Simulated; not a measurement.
# Fe4Y, r2SCAN: a self-consistent calculation at fixed positions

Program: an electronic-structure code (development build), plane waves with its own PAW datasets. The cell is a crystal's, with a point defect. It was generated, and needn't be a real material.

## Input

Lengths are in Å, energies in eV and positions fractional. Keys for the starting density, mixing and convergence are left out.

```yaml
crystal:
  lattice:
    - [2.501311, 4.417224, -0.105106]
    - [-2.328867, 4.317663, -0.073421]
    - [-0.026415, -0.085929, 4.24667]
  atoms:
    - { symbol: Fe, position: [0.477484, 0.517732, 0.531699] }
    - { symbol: Fe, position: [0.488995, 0.98966, 0.516695] }
    - { symbol: Fe, position: [0.000494, 0.524792, 0.521505] }
    - { symbol: "Y", position: [0.007619, 0.014243, 0.979434] }
    - { symbol: Fe, position: [0.334008, 0.350796, 0.009492] }
kpoints:
  mp_grid: { grid: [4, 4, 4], shift: [0.5, 0.5, 0.5] }
magnetization:
  spin_polarized: false
scf:
  occupations: { method: fermi_dirac }
  lower_state_search: "off"
hamiltonian:
  pseudopotentials: { kind: paw }
  xc: r2scan
basis:
  ecutwfc: 500
```

## Result

- Free energy: -21797.4851 eV per cell, -4359.4970 eV per atom (its zero depends on the PAW datasets)
- Energy extrapolated to zero smearing: -21797.3167 eV per cell
- Valence electrons: 75
- k-points at the start of the run: 32
- Spin: not polarised

Electrons near each atom are the smooth valence density's integral over a sphere (radii in Å: Fe 1.40, Y 1.40). The spheres may overlap, only waves up to 11 Å⁻¹ are summed, and the values aren't ionic charges.

| Atom | Electrons |
|---|---|
| Fe 1 | 15.72 |
| Fe 2 | 15.70 |
| Fe 3 | 15.68 |
| Y 4 | 8.80 |
| Fe 5 | 15.75 |

Long-wave Fourier components of the smooth valence density, as its integral over the cell times exp(-iG·r), in electrons:

| h k l | d, Å | Re | Im |
|---|---|---|---|
| 1 1 0 | 4.362 | -11.3 | 12.1 |
| 1 0 0 | 4.297 | -12.8 | -14.8 |
| 0 0 1 | 4.244 | -19.1 | 6.02 |
| 0 1 0 | 4.154 | -13.9 | -6.90 |
| 1 1 -1 | 3.105 | 11.5 | 8.79 |
| 1 0 -1 | 3.066 | 10.8 | -6.89 |
| 1 1 1 | 2.982 | 12.2 | 9.58 |
| 0 1 -1 | 2.982 | 10.3 | -11.8 |
| 1 0 1 | 2.975 | 10.2 | -8.48 |
| 0 1 1 | 2.955 | 8.11 | -14.7 |
| 2 1 0 | 2.536 | 4.14 | -0.02 |
| 1 2 0 | 2.448 | 3.36 | -7.40 |
| 1 -1 0 | 2.413 | 3.63 | 2.20 |
| 2 1 -1 | 2.218 | 21.5 | -1.30 |

This state isn't known to be the ground state.
